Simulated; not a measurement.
# Ru2V2, PBE: a self-consistent calculation at fixed positions

Program: an electronic-structure code (development build), plane waves with its own PAW datasets. The cell is strained, with displaced atoms. It was generated, and needn't be a real material.

## Input

Lengths are in Å, energies in eV and positions fractional. Keys for the starting density, mixing and convergence are left out.

```yaml
crystal:
  lattice:
    - [6.037183, 0.003138, -0.00767]
    - [0.001569, 3.022044, -0.000924]
    - [-0.004003, -0.000965, 3.156454]
  atoms:
    - { symbol: Ru, position: [0.003616, 0.961911, 0.015208] }
    - { symbol: Ru, position: [0.470966, 0.967522, 0.000466] }
    - { symbol: V, position: [0.222772, 0.502527, 0.52877] }
    - { symbol: V, position: [0.756519, 0.494241, 0.541702] }
kpoints:
  mp_grid: { grid: [3, 6, 6], shift: [0.5, 0.0, 0.0] }
magnetization:
  spin_polarized: false
scf:
  occupations: { method: fermi_dirac }
  lower_state_search: "off"
hamiltonian:
  pseudopotentials: { kind: paw }
  xc: pbe
basis:
  ecutwfc: 420
```

## Result

- Free energy: -17582.8225 eV per cell, -4395.7056 eV per atom (its zero depends on the PAW datasets)
- Energy extrapolated to zero smearing: -17582.7246 eV per cell
- Valence electrons: 58
- k-points at the start of the run: 56
- Spin: not polarised

Electrons near each atom are the smooth valence density's integral over a sphere (radii in Å: Ru 1.40, V 1.40). The spheres may overlap, only waves up to 11 Å⁻¹ are summed, and the values aren't ionic charges.

| Atom | Electrons |
|---|---|
| Ru 1 | 15.38 |
| Ru 2 | 15.15 |
| V 3 | 12.56 |
| V 4 | 12.26 |

Long-wave Fourier components of the smooth valence density, as its integral over the cell times exp(-iG·r), in electrons:

| h k l | d, Å | Re | Im |
|---|---|---|---|
| 1 0 0 | 6.037 | 2.64 | -2.70 |
| 0 0 1 | 3.156 | 3.32 | 2.84 |
| 0 1 0 | 3.022 | 2.21 | 4.16 |
| 2 0 0 | 3.019 | 2.54 | 0.91 |
| 1 0 -1 | 2.800 | -0.88 | -1.29 |
| 1 0 1 | 2.794 | -2.20 | -2.31 |
| 1 1 0 | 2.704 | -0.78 | -1.48 |
| 1 -1 0 | 2.701 | -2.31 | -2.18 |
| 2 0 -1 | 2.184 | 24.2 | 6.92 |
| 0 1 -1 | 2.183 | 24.8 | 6.37 |
| 0 1 1 | 2.182 | 25.1 | -0.36 |
| 2 0 1 | 2.179 | 24.6 | 0.30 |
| 2 1 0 | 2.137 | 23.4 | 6.33 |
| 2 -1 0 | 2.135 | 24.1 | 0.64 |

This state isn't known to be the ground state.
